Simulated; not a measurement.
# AlBC2H8, PBE: a self-consistent calculation at fixed positions

Program: an electronic-structure code (development build), plane waves with its own PAW datasets. The system is an isolated atom, molecule or cluster in a periodic box.

## Input

Lengths are in Å, energies in eV and positions fractional. Keys for the starting density, mixing and convergence are left out.

```yaml
crystal:
  lattice:
    - [12.424971, 0.0, 0.0]
    - [0.0, 11.642454, 0.0]
    - [0.0, 0.0, 11.919548]
  atoms:
    - { symbol: Al, position: [0.615411254, 0.483949576, 0.600366189] }
    - { symbol: B, position: [0.470847443, 0.493107568, 0.507613869] }
    - { symbol: C, position: [0.45583572, 0.405097419, 0.413218868] }
    - { symbol: C, position: [0.391516018, 0.596480295, 0.531204441] }
    - { symbol: H, position: [0.657879619, 0.592037716, 0.669381609] }
    - { symbol: H, position: [0.68283051, 0.380254038, 0.609293352] }
    - { symbol: H, position: [0.377981869, 0.366328142, 0.428576042] }
    - { symbol: H, position: [0.452945913, 0.436557134, 0.330618391] }
    - { symbol: H, position: [0.516050069, 0.338487207, 0.414810033] }
    - { symbol: H, position: [0.31716949, 0.561198921, 0.526569595] }
    - { symbol: H, position: [0.407381625, 0.63220233, 0.614687393] }
    - { symbol: H, position: [0.408408526, 0.661512793, 0.466392733] }
kpoints:
  mp_grid: { grid: [1, 1, 1], shift: [0.0, 0.0, 0.0] }
magnetization:
  spin_polarized: false
scf:
  occupations: { method: fermi_dirac }
  lower_state_search: "off"
hamiltonian:
  pseudopotentials: { kind: paw }
  xc: pbe
basis:
  ecutwfc: 420
```

## Result

- Free energy: -1321.0113 eV per cell, -110.0843 eV per atom (its zero depends on the PAW datasets)
- Energy extrapolated to zero smearing: -1321.0112 eV per cell
- Valence electrons: 22
- k-points at the start of the run: 1
- Spin: not polarised

Electrons near each atom are the smooth valence density's integral over a sphere (radii in Å: Al 1.40, B 1.15, C 1.06, H 0.66). The spheres may overlap, only waves up to 11 Å⁻¹ are summed, and the values aren't ionic charges.

| Atom | Electrons |
|---|---|
| Al 1 | 2.44 |
| B 2 | 3.34 |
| C 3 | 4.70 |
| C 4 | 4.66 |
| H 5 | 0.69 |
| H 6 | 0.74 |
| H 7 | 0.87 |
| H 8 | 0.91 |
| H 9 | 0.89 |
| H 10 | 0.97 |
| H 11 | 0.87 |
| H 12 | 0.84 |

Long-wave Fourier components of the smooth valence density, as its integral over the cell times exp(-iG·r), in electrons:

| h k l | d, Å | Re | Im |
|---|---|---|---|
| 1 0 0 | 12.425 | -17.1 | -3.23 |
| 0 0 1 | 11.919 | -18.2 | 0.90 |
| 0 1 0 | 11.643 | -17.5 | -0.48 |
| 1 0 1 | 8.601 | 11.8 | 4.22 |
| 1 0 -1 | 8.601 | 16.8 | 3.15 |
| 1 1 0 | 8.496 | 15.3 | 3.27 |
| 1 -1 0 | 8.496 | 11.9 | 1.53 |
| 0 1 1 | 8.329 | 11.6 | -0.78 |
| 0 1 -1 | 8.329 | 17.3 | 1.04 |
| 1 1 1 | 6.918 | -8.59 | -2.47 |
| 1 1 -1 | 6.918 | -17.8 | -4.12 |
| 1 -1 1 | 6.918 | -10.1 | -3.66 |
| 1 -1 -1 | 6.918 | -9.01 | -0.96 |
| 2 0 0 | 6.213 | 7.00 | 6.19 |

This state isn't known to be the ground state.
